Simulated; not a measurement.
# Hf2Ni2Sn2, PBE: a self-consistent calculation at fixed positions

Program: an electronic-structure code (development build), plane waves with its own PAW datasets. The cell is strained, with displaced atoms. It was generated, and needn't be a real material.

## Input

Lengths are in Å, energies in eV and positions fractional. Keys for the starting density, mixing and convergence are left out.

```yaml
crystal:
  lattice:
    - [-3.05241, 6.055872, 3.013089]
    - [3.050343, -0.014489, 3.040001]
    - [3.042589, 3.026393, -0.006736]
  atoms:
    - { symbol: Hf, position: [0.002561, 0.98724, 0.00589] }
    - { symbol: Hf, position: [0.505609, 0.50308, 0.986883] }
    - { symbol: Ni, position: [0.262556, 0.753031, 0.495335], spin: 2, spin_axis: [0.01846, -0.40797, -0.91281] }
    - { symbol: Ni, position: [0.744706, 0.25703, 0.496579], spin: 2, spin_axis: [0.61462, 0.71303, 0.33738] }
    - { symbol: Sn, position: [0.128771, 0.38134, 0.233074] }
    - { symbol: Sn, position: [0.625366, 0.870973, 0.242964] }
kpoints:
  mp_grid: { grid: [3, 5, 5], shift: [0.5, 0.5, 0.0] }
magnetization:
  noncollinear: true
  spin_orbit: false
scf:
  occupations: { method: fermi_dirac }
hamiltonian:
  pseudopotentials: { kind: paw }
  xc: pbe
basis:
  ecutwfc: 420
```

## Result

- Free energy: -55168.7885 eV per cell, -9194.7981 eV per atom (its zero depends on the PAW datasets)
- Energy extrapolated to zero smearing: -55168.7539 eV per cell
- Valence electrons: 116
- k-points at the start of the run: 38
- Spin: spinor wavefunctions, with every site's spin moment under 0.01 μB

Electrons near each atom are the smooth valence density's integral over a sphere (radii in Å: Hf 1.40, Ni 1.38, Sn 1.40). The spheres may overlap, only waves up to 11 Å⁻¹ are summed, and the values aren't ionic charges.

| Atom | Electrons |
|---|---|
| Hf 1 | 24.12 |
| Hf 2 | 24.13 |
| Ni 3 | 17.67 |
| Ni 4 | 17.66 |
| Sn 5 | 12.94 |
| Sn 6 | 13.00 |

Long-wave Fourier components of the smooth valence density, as the integral over the cell of the density times exp(-iG·r), in electrons:

| h k l | d, Å | Re | Im |
|---|---|---|---|
| 1 0 0 | 7.002 | -2.09 | 0.31 |
| 0 1 0 | 3.673 | -0.89 | 2.40 |
| 0 1 1 | 3.669 | 0.52 | -0.37 |
| 1 0 1 | 3.661 | 1.84 | -2.22 |
| 1 -1 0 | 3.522 | 8.96 | 16.1 |
| 0 0 1 | 3.510 | 10.2 | -18.3 |
| 2 0 0 | 3.501 | 8.52 | -19.1 |
| 1 1 1 | 3.499 | 7.84 | 20.3 |
| 1 -1 -1 | 3.047 | 45.7 | -1.86 |
| 1 1 0 | 3.037 | 45.7 | -0.99 |
| 2 0 1 | 3.031 | 45.5 | -2.37 |
| 2 -1 0 | 2.796 | 3.06 | -0.94 |
| 1 0 -1 | 2.790 | 2.11 | 1.74 |
| 2 1 1 | 2.776 | 2.76 | -0.06 |

This state isn't known to be the ground state.
